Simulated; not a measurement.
# Cu3NbS4, r2SCAN: a self-consistent calculation at fixed positions

Program: an electronic-structure code (development build), plane waves with its own PAW datasets. The cell is strained, with displaced atoms. It was generated, and needn't be a real material.

## Input

Lengths are in Å, energies in eV and positions fractional. Keys for the starting density, mixing and convergence are left out.

```yaml
crystal:
  lattice:
    - [5.675901, 0.072557, 0.051113]
    - [0.072557, 5.443738, -0.174664]
    - [0.051113, -0.174664, 5.358208]
  atoms:
    - { symbol: Cu, position: [0.499244, 0.964675, 0.007944] }
    - { symbol: Cu, position: [0.98915, 0.517404, 0.990685] }
    - { symbol: Cu, position: [0.021547, 0.980296, 0.52276] }
    - { symbol: Nb, position: [0.982968, 0.022404, 0.013297] }
    - { symbol: S, position: [0.229971, 0.260647, 0.227604] }
    - { symbol: S, position: [0.254206, 0.748907, 0.754971] }
    - { symbol: S, position: [0.750574, 0.766136, 0.267005] }
    - { symbol: S, position: [0.750266, 0.250907, 0.745232] }
kpoints:
  mp_grid: { grid: [3, 4, 4], shift: [0.5, 0.0, 0.5] }
magnetization:
  spin_polarized: true
scf:
  occupations: { method: fermi_dirac, width: 0.0422 }
hamiltonian:
  pseudopotentials: { kind: paw }
  xc: r2scan
basis:
  ecutwfc: 500
```

## Result

- Free energy: -28085.7300 eV per cell, -3510.7162 eV per atom (its zero depends on the PAW datasets)
- Energy extrapolated to zero smearing: -28085.7300 eV per cell
- Valence electrons: 94
- k-points at the start of the run: 24
- Spin: collinear, with every site's spin moment under 0.01 μB

Electrons near each atom are the smooth valence density's integral over a sphere (radii in Å: Cu 1.40, Nb 1.40, S 1.32). The spheres may overlap, only waves up to 11 Å⁻¹ are summed, and the values aren't ionic charges.

| Atom | Electrons |
|---|---|
| Cu 1 | 18.65 |
| Cu 2 | 18.76 |
| Cu 3 | 18.76 |
| Nb 4 | 11.67 |
| S 5 | 5.50 |
| S 6 | 5.44 |
| S 7 | 5.43 |
| S 8 | 5.39 |

Long-wave Fourier components of the smooth valence density, as the integral over the cell of the density times exp(-iG·r), in electrons:

| h k l | d, Å | Re | Im |
|---|---|---|---|
| 1 0 0 | 5.674 | 28.1 | -0.08 |
| 0 1 0 | 5.434 | 27.1 | 6.37 |
| 0 0 1 | 5.349 | 27.7 | 1.85 |
| 1 1 0 | 3.978 | -7.02 | -3.38 |
| 0 1 -1 | 3.942 | -7.38 | 1.74 |
| 1 0 1 | 3.931 | -6.87 | 5.68 |
| 1 -1 0 | 3.872 | -7.74 | -0.22 |
| 1 0 -1 | 3.854 | -7.61 | 0.19 |
| 0 1 1 | 3.694 | -8.03 | 1.19 |
| 1 1 -1 | 3.245 | -37.4 | -16.1 |
| 1 -1 1 | 3.230 | -34.9 | -4.06 |
| 1 1 1 | 3.142 | -37.0 | 9.71 |
| 1 -1 -1 | 3.051 | -37.7 | 15.3 |
| 2 0 0 | 2.837 | 38.9 | -0.84 |

This state isn't known to be the ground state.
